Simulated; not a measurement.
# Ta2O5, PBEsol with spin-orbit coupling: a self-consistent calculation at fixed positions

Program: an electronic-structure code (development build), plane waves with its own PAW datasets. The cell is strained, with displaced atoms. It was generated, and needn't be a real material.

## Input

Lengths are in Å, energies in eV and positions fractional. Keys for the starting density, mixing and convergence are left out.

```yaml
crystal:
  lattice:
    - [2.57653009, 2.32871864, -0.01482126]
    - [2.57345539, -2.32529971, -0.02502808]
    - [1.84431055, -0.01088176, -5.46690693]
  atoms:
    - { symbol: Ta, position: [0.19724783, 0.21625815, 0.74342099] }
    - { symbol: Ta, position: [0.824607, 0.80125678, 0.24121438] }
    - { symbol: O, position: [0.38134692, 0.03013666, 0.05334991] }
    - { symbol: O, position: [0.99398062, 0.63845586, 0.93514745] }
    - { symbol: O, position: [0.75456102, 0.41110087, 0.67569659] }
    - { symbol: O, position: [0.60023453, 0.25176232, 0.31428505] }
    - { symbol: O, position: [0.20902648, 0.79079609, 0.52421731] }
kpoints:
  mp_grid: { grid: [5, 5, 4], shift: [0.0, 0.0, 0.5] }
magnetization:
  noncollinear: true
  spin_orbit: true
scf:
  occupations: { method: fermi_dirac }
hamiltonian:
  pseudopotentials: { kind: paw_fr }
  xc: pbesol
basis:
  ecutwfc: 420
```

## Result

- Free energy: -22462.7606 eV per cell, -3208.9658 eV per atom (its zero depends on the PAW datasets)
- Energy extrapolated to zero smearing: -22462.7583 eV per cell
- Valence electrons: 56
- k-points at the start of the run: 50
- Spin: spinor wavefunctions, with every site's spin moment under 0.01 μB

Electrons near each atom are the smooth valence density's integral over a sphere (radii in Å: Ta 1.40, O 0.95). The spheres may overlap, only waves up to 11 Å⁻¹ are summed, and the values aren't ionic charges.

| Atom | Electrons |
|---|---|
| Ta 1 | 12.43 |
| Ta 2 | 12.06 |
| O 3 | 5.83 |
| O 4 | 5.88 |
| O 5 | 6.00 |
| O 6 | 5.91 |
| O 7 | 5.78 |

Long-wave Fourier components of the smooth valence density, as its integral over the cell times exp(-iG·r), in electrons:

| h k l | d, Å | Re | Im |
|---|---|---|---|
| 0 0 1 | 5.452 | 0.34 | 1.10 |
| 1 0 0 | 3.368 | 4.37 | -0.48 |
| 0 1 0 | 3.359 | 2.52 | -0.14 |
| 0 1 1 | 3.206 | 11.0 | -5.15 |
| 1 0 1 | 3.203 | 11.9 | 4.92 |
| 0 0 2 | 2.726 | -6.64 | -2.30 |
| 1 0 -1 | 2.616 | -7.08 | -6.18 |
| 0 1 -1 | 2.606 | -4.68 | 7.22 |
| 1 1 1 | 2.555 | -0.95 | 0.78 |
| 1 1 0 | 2.433 | -5.36 | 1.49 |
| 0 1 2 | 2.403 | 1.26 | 7.04 |
| 1 0 2 | 2.397 | -1.67 | -7.55 |
| 1 -1 0 | 2.327 | -2.66 | -13.8 |
| 1 1 2 | 2.209 | -3.79 | -0.79 |

This state isn't known to be the ground state.
